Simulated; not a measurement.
# YKS2Se, a composed functional: a self-consistent calculation at fixed positions

Program: an electronic-structure code (development build), plane waves with its own PAW datasets. The cell is a crystal's, with a point defect. It was generated, and needn't be a real material.

## Input

Lengths are in Å, energies in eV and positions fractional. Keys for the starting density, mixing and convergence are left out.

```yaml
crystal:
  lattice:
    - [4.146903, 0.057317, -0.028334]
    - [-2.023814, 3.607218, 0.024925]
    - [-0.084486, -2.401382, 7.748327]
  atoms:
    - { symbol: "Y", position: [0.47986, 0.986615, 0.488487] }
    - { symbol: K, position: [0.998185, 0.981282, 0.992289] }
    - { symbol: S, position: [0.218415, 0.439882, 0.699817] }
    - { symbol: S, position: [0.74821, 0.538506, 0.30134] }
    - { symbol: Se, position: [0.948479, 0.770511, 0.664179] }
kpoints:
  mp_grid: { grid: [5, 5, 3], shift: [0.0, 0.0, 0.0] }
magnetization:
  spin_polarized: false
scf:
  occupations: { method: fermi_dirac, width: 0.1233 }
  lower_state_search: "off"
hamiltonian:
  pseudopotentials: { kind: paw }
  xc: { exchange: r2scan, correlation: pbe }
basis:
  ecutwfc: 500
```

## Result

- Free energy: -12695.1934 eV per cell, -2539.0387 eV per atom (its zero depends on the PAW datasets)
- Energy extrapolated to zero smearing: -12695.1523 eV per cell
- Valence electrons: 48
- k-points at the start of the run: 38
- Spin: not polarised

Electrons near each atom are the smooth valence density's integral over a sphere (radii in Å: Y 1.40, K 1.40, S 1.32, Se 1.40). The spheres may overlap, only waves up to 11 Å⁻¹ are summed, and the values aren't ionic charges.

| Atom | Electrons |
|---|---|
| Y 1 | 8.96 |
| K 2 | 7.95 |
| S 3 | 5.62 |
| S 4 | 5.40 |
| Se 5 | 15.66 |

Long-wave Fourier components of the smooth valence density, as its integral over the cell times exp(-iG·r), in electrons:

| h k l | d, Å | Re | Im |
|---|---|---|---|
| 0 0 1 | 7.755 | -12.6 | 12.4 |
| 0 0 2 | 3.877 | 0.66 | -9.40 |
| 1 0 0 | 3.596 | 11.8 | 3.30 |
| 0 1 -1 | 3.588 | 9.16 | -7.32 |
| 1 -1 0 | 3.526 | 6.37 | -11.8 |
| 1 0 -1 | 3.487 | 2.74 | -12.2 |
| 0 1 0 | 3.475 | 6.93 | 12.6 |
| 1 -1 1 | 3.389 | 11.6 | 10.0 |
| 1 0 1 | 3.076 | 7.18 | 9.13 |
| 0 1 -2 | 3.074 | 5.47 | -3.74 |
| 1 -1 -1 | 3.056 | 4.19 | 0.28 |
| 1 0 -2 | 2.882 | -5.37 | 7.12 |
| 0 1 1 | 2.873 | -7.07 | -3.94 |
| 1 -1 2 | 2.807 | -8.66 | -0.44 |

This state isn't known to be the ground state.
